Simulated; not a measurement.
# Sb4As2S4, r2SCAN: a self-consistent calculation at fixed positions

Program: an electronic-structure code (development build), plane waves with its own PAW datasets. The cell is a known structure type with other elements put in, at an estimated volume, with no exact symmetry. It was generated, and needn't be a real material.

## Input

Lengths are in Å, energies in eV and positions fractional. Keys for the starting density, mixing and convergence are left out.

```yaml
crystal:
  lattice:
    - [-0.05056705, 3.99667641, 0.09442558]
    - [5.49097149, -2.0669922, 0.02252746]
    - [-0.21981201, 1.72950466, -10.89492517]
  atoms:
    - { symbol: Sb, position: [0.836874, 0.740842, 0.813154] }
    - { symbol: Sb, position: [0.078959, 0.25018, 0.168729] }
    - { symbol: Sb, position: [0.819583, 0.213106, 0.575764] }
    - { symbol: Sb, position: [0.233168, 0.691764, 0.382979] }
    - { symbol: As, position: [0.295519, 0.747953, 0.986956] }
    - { symbol: As, position: [0.544314, 0.221742, 0.022797] }
    - { symbol: S, position: [0.218189, 0.203895, 0.792571] }
    - { symbol: S, position: [0.886058, 0.844728, 0.257978] }
    - { symbol: S, position: [0.600926, 0.801477, 0.610183] }
    - { symbol: S, position: [0.454088, 0.305488, 0.413924] }
kpoints:
  mp_grid: { grid: [5, 4, 2], shift: [0.5, 0.0, 0.0] }
magnetization:
  spin_polarized: false
scf:
  occupations: { method: cold, width: 0.041 }
  lower_state_search: "off"
hamiltonian:
  pseudopotentials: { kind: paw }
  xc: r2scan
basis:
  ecutwfc: 500
```

## Result

- Free energy: -39347.8622 eV per cell, -3934.7862 eV per atom (its zero depends on the PAW datasets)
- Energy extrapolated to zero smearing: -39347.8623 eV per cell
- Valence electrons: 114
- k-points at the start of the run: 22
- Spin: not polarised

Electrons near each atom are the smooth valence density's integral over a sphere (radii in Å: Sb 1.40, As 1.40, S 1.32). The spheres may overlap, only waves up to 11 Å⁻¹ are summed, and the values aren't ionic charges.

| Atom | Electrons |
|---|---|
| Sb 1 | 12.97 |
| Sb 2 | 13.20 |
| Sb 3 | 13.00 |
| Sb 4 | 12.87 |
| As 5 | 13.91 |
| As 6 | 14.10 |
| S 7 | 5.18 |
| S 8 | 5.39 |
| S 9 | 5.41 |
| S 10 | 5.28 |

Long-wave Fourier components of the smooth valence density, as its integral over the cell times exp(-iG·r), in electrons:

| h k l | d, Å | Re | Im |
|---|---|---|---|
| 0 0 1 | 10.929 | 10.0 | -2.62 |
| 0 0 2 | 5.465 | 12.9 | 1.30 |
| 0 1 0 | 5.462 | 3.61 | -0.96 |
| 0 1 -1 | 4.949 | 11.4 | -3.46 |
| 0 1 1 | 4.826 | -5.51 | 3.74 |
| 0 1 -2 | 3.925 | 31.7 | 1.08 |
| 0 1 2 | 3.804 | -31.3 | -15.1 |
| 1 -1 0 | 3.749 | -10.4 | 4.64 |
| 1 -1 1 | 3.705 | 8.69 | -6.50 |
| 1 0 0 | 3.700 | 2.90 | -4.80 |
| 0 0 3 | 3.643 | 5.89 | -2.85 |
| 1 0 1 | 3.632 | -25.1 | -11.4 |
| 1 -1 -1 | 3.406 | -3.84 | -17.2 |
| 1 0 -1 | 3.390 | 10.4 | -6.50 |

This state isn't known to be the ground state.
